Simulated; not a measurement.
# Ba7F16, r2SCAN: a self-consistent calculation at fixed positions

Program: an electronic-structure code (development build), plane waves with its own PAW datasets. The cell is a crystal's, with a point defect. It was generated, and needn't be a real material.

## Input

Lengths are in Å, energies in eV and positions fractional. Keys for the starting density, mixing and convergence are left out.

```yaml
crystal:
  lattice:
    - [0.0, 6.1863825, 6.1863825]
    - [6.1863825, 0.0, 6.1863825]
    - [6.1863825, 6.1863825, 0.0]
  atoms:
    - { symbol: Ba, position: [0.0, 0.0, 0.5] }
    - { symbol: Ba, position: [0.0, 0.5, 0.0] }
    - { symbol: Ba, position: [0.0, 0.5, 0.5] }
    - { symbol: Ba, position: [0.5, 0.0, 0.0] }
    - { symbol: Ba, position: [0.5, 0.0, 0.5] }
    - { symbol: Ba, position: [0.5, 0.5, 0.0] }
    - { symbol: Ba, position: [0.5, 0.5, 0.5] }
    - { symbol: F, position: [0.125, 0.125, 0.125], spin: 0.125 }
    - { symbol: F, position: [0.125, 0.125, 0.625], spin: 0.125 }
    - { symbol: F, position: [0.125, 0.625, 0.125], spin: 0.125 }
    - { symbol: F, position: [0.125, 0.625, 0.625] }
    - { symbol: F, position: [0.625, 0.125, 0.125], spin: 0.125 }
    - { symbol: F, position: [0.625, 0.125, 0.625] }
    - { symbol: F, position: [0.625, 0.625, 0.125] }
    - { symbol: F, position: [0.625, 0.625, 0.625] }
    - { symbol: F, position: [0.375, 0.375, 0.375] }
    - { symbol: F, position: [0.375, 0.375, 0.875] }
    - { symbol: F, position: [0.375, 0.875, 0.375] }
    - { symbol: F, position: [0.375, 0.875, 0.875], spin: 0.125 }
    - { symbol: F, position: [0.875, 0.375, 0.375] }
    - { symbol: F, position: [0.875, 0.375, 0.875], spin: 0.125 }
    - { symbol: F, position: [0.875, 0.875, 0.375], spin: 0.125 }
    - { symbol: F, position: [0.875, 0.875, 0.875], spin: 0.125 }
kpoints:
  mp_grid: { grid: [3, 3, 3], shift: [0.0, 0.0, 0.0] }
magnetization:
  spin_polarized: true
scf:
  occupations: { method: fermi_dirac, width: 0.0313 }
hamiltonian:
  pseudopotentials: { kind: paw }
  xc: r2scan
basis:
  ecutwfc: 500
total_charge: -1
```

## Result

- Free energy: -54744.2566 eV per cell, -2380.1851 eV per atom (its zero depends on the PAW datasets)
- Energy extrapolated to zero smearing: -54744.2289 eV per cell
- Valence electrons: 183
- k-points at the start of the run: 4
- Spin: collinear
- Total spin moment of the cell: about 1.0 μB

Electrons near each atom are the smooth valence density's integral over a sphere (radii in Å: Ba 1.40, F 0.96). The spheres may overlap, only waves up to 11 Å⁻¹ are summed, and the values aren't ionic charges. The spin moments are the program's own, from other spheres that don't overlap.

| Atom | Electrons | Spin moment, μB |
|---|---|---|
| Ba 1 | 7.36 | 0.00 |
| Ba 2 | 7.36 | 0.00 |
| Ba 3 | 7.36 | 0.00 |
| Ba 4 | 7.36 | 0.00 |
| Ba 5 | 7.36 | 0.00 |
| Ba 6 | 7.36 | 0.00 |
| Ba 7 | 7.36 | 0.00 |
| F 8 | 6.67 | 0.13 |
| F 9 | 6.67 | 0.13 |
| F 10 | 6.67 | 0.13 |
| F 11 | 6.74 | 0.00 |
| F 12 | 6.67 | 0.13 |
| F 13 | 6.74 | 0.00 |
| F 14 | 6.74 | 0.00 |
| F 15 | 6.74 | 0.00 |
| F 16 | 6.74 | 0.00 |
| F 17 | 6.74 | 0.00 |
| F 18 | 6.74 | 0.00 |
| F 19 | 6.67 | 0.13 |
| F 20 | 6.74 | 0.00 |
| F 21 | 6.67 | 0.13 |
| F 22 | 6.67 | 0.13 |
| F 23 | 6.67 | 0.13 |

Long-wave Fourier components of the smooth valence density, as its integral over the cell times exp(-iG·r), in electrons:

| h k l | d, Å | Re | Im |
|---|---|---|---|
| 0 0 1 | 7.143 | -7.67 | 0.00 |
| 0 1 0 | 7.143 | -7.67 | 0.00 |
| 1 0 0 | 7.143 | -7.67 | 0.00 |
| 1 1 1 | 7.143 | -7.67 | 0.00 |
| 0 1 1 | 6.186 | -7.19 | 0.00 |
| 1 0 1 | 6.186 | -7.19 | 0.00 |
| 1 1 0 | 6.186 | -7.19 | 0.00 |
| 0 1 -1 | 4.374 | -5.65 | 0.00 |
| 1 0 -1 | 4.374 | -5.65 | 0.00 |
| 1 1 2 | 4.374 | -5.65 | 0.00 |
| 1 2 1 | 4.374 | -5.65 | 0.00 |
| 1 -1 0 | 4.374 | -5.65 | 0.00 |
| 2 1 1 | 4.374 | -5.65 | 0.00 |
| 0 1 2 | 3.731 | -4.72 | 0.00 |

This state isn't known to be the ground state.
